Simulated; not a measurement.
# Zn8Sb8, r2SCAN: a self-consistent calculation at fixed positions

Program: an electronic-structure code (development build), plane waves with its own PAW datasets. The cell is strained, with displaced atoms. It was generated, and needn't be a real material.

## Input

Lengths are in Å, energies in eV and positions fractional. Keys for the starting density, mixing and convergence are left out.

```yaml
crystal:
  lattice:
    - [6.394801, 0.033871, 0.139834]
    - [0.042167, 7.814392, -0.197816]
    - [0.182495, -0.207373, 8.235008]
  atoms:
    - { symbol: Zn, position: [0.449549, 0.150648, 0.854952] }
    - { symbol: Zn, position: [0.05586, 0.874251, 0.362275] }
    - { symbol: Zn, position: [0.939039, 0.411223, 0.114683] }
    - { symbol: Zn, position: [0.607674, 0.63169, 0.633158] }
    - { symbol: Zn, position: [0.555431, 0.883228, 0.126025] }
    - { symbol: Zn, position: [0.991175, 0.152445, 0.628347] }
    - { symbol: Zn, position: [0.061388, 0.618323, 0.881739] }
    - { symbol: Zn, position: [0.471418, 0.337746, 0.383811] }
    - { symbol: Sb, position: [0.123894, 0.071029, 0.111884] }
    - { symbol: Sb, position: [0.34262, 0.891247, 0.641995] }
    - { symbol: Sb, position: [0.671354, 0.390955, 0.892666] }
    - { symbol: Sb, position: [0.898608, 0.58629, 0.402093] }
    - { symbol: Sb, position: [0.882852, 0.888735, 0.872826] }
    - { symbol: Sb, position: [0.679503, 0.05744, 0.369657] }
    - { symbol: Sb, position: [0.381744, 0.560566, 0.122635] }
    - { symbol: Sb, position: [0.116419, 0.432983, 0.603372] }
kpoints:
  mp_grid: { grid: [3, 3, 3], shift: [0.0, 0.0, 0.0] }
magnetization:
  spin_polarized: false
scf:
  occupations: { method: fermi_dirac }
  lower_state_search: "off"
hamiltonian:
  pseudopotentials: { kind: paw }
  xc: r2scan
basis:
  ecutwfc: 500
```

## Result

- Free energy: -78596.1133 eV per cell, -4912.2571 eV per atom (its zero depends on the PAW datasets)
- Energy extrapolated to zero smearing: -78596.0913 eV per cell
- Valence electrons: 216
- k-points at the start of the run: 14
- Spin: not polarised

Electrons near each atom are the smooth valence density's integral over a sphere (radii in Å: Zn 1.40, Sb 1.40). The spheres may overlap, only waves up to 11 Å⁻¹ are summed, and the values aren't ionic charges.

| Atom | Electrons |
|---|---|
| Zn 1 | 11.20 |
| Zn 2 | 11.22 |
| Zn 3 | 11.21 |
| Zn 4 | 11.11 |
| Zn 5 | 11.14 |
| Zn 6 | 11.18 |
| Zn 7 | 11.32 |
| Zn 8 | 11.04 |
| Sb 9 | 13.09 |
| Sb 10 | 13.05 |
| Sb 11 | 13.25 |
| Sb 12 | 13.33 |
| Sb 13 | 13.14 |
| Sb 14 | 13.16 |
| Sb 15 | 13.05 |
| Sb 16 | 13.34 |

Long-wave Fourier components of the smooth valence density, as its integral over the cell times exp(-iG·r), in electrons:

| h k l | d, Å | Re | Im |
|---|---|---|---|
| 0 0 1 | 8.221 | 1.04 | 2.47 |
| 0 1 0 | 7.806 | -3.22 | 2.18 |
| 1 0 0 | 6.390 | 12.1 | 4.22 |
| 0 1 -1 | 5.810 | 0.09 | 1.97 |
| 0 1 1 | 5.522 | -0.37 | -4.16 |
| 1 0 1 | 5.157 | -2.20 | 2.69 |
| 1 1 0 | 4.975 | -3.35 | 1.66 |
| 1 0 -1 | 4.940 | -6.71 | -1.51 |
| 1 -1 0 | 4.915 | -4.28 | -9.05 |
| 1 -1 1 | 4.347 | 6.19 | -4.92 |
| 1 1 1 | 4.260 | 13.8 | -3.16 |
| 1 1 -1 | 4.252 | -3.09 | 4.37 |
| 0 0 2 | 4.111 | 5.57 | -0.51 |
| 1 -1 -1 | 4.101 | -5.46 | -1.45 |

This state isn't known to be the ground state.
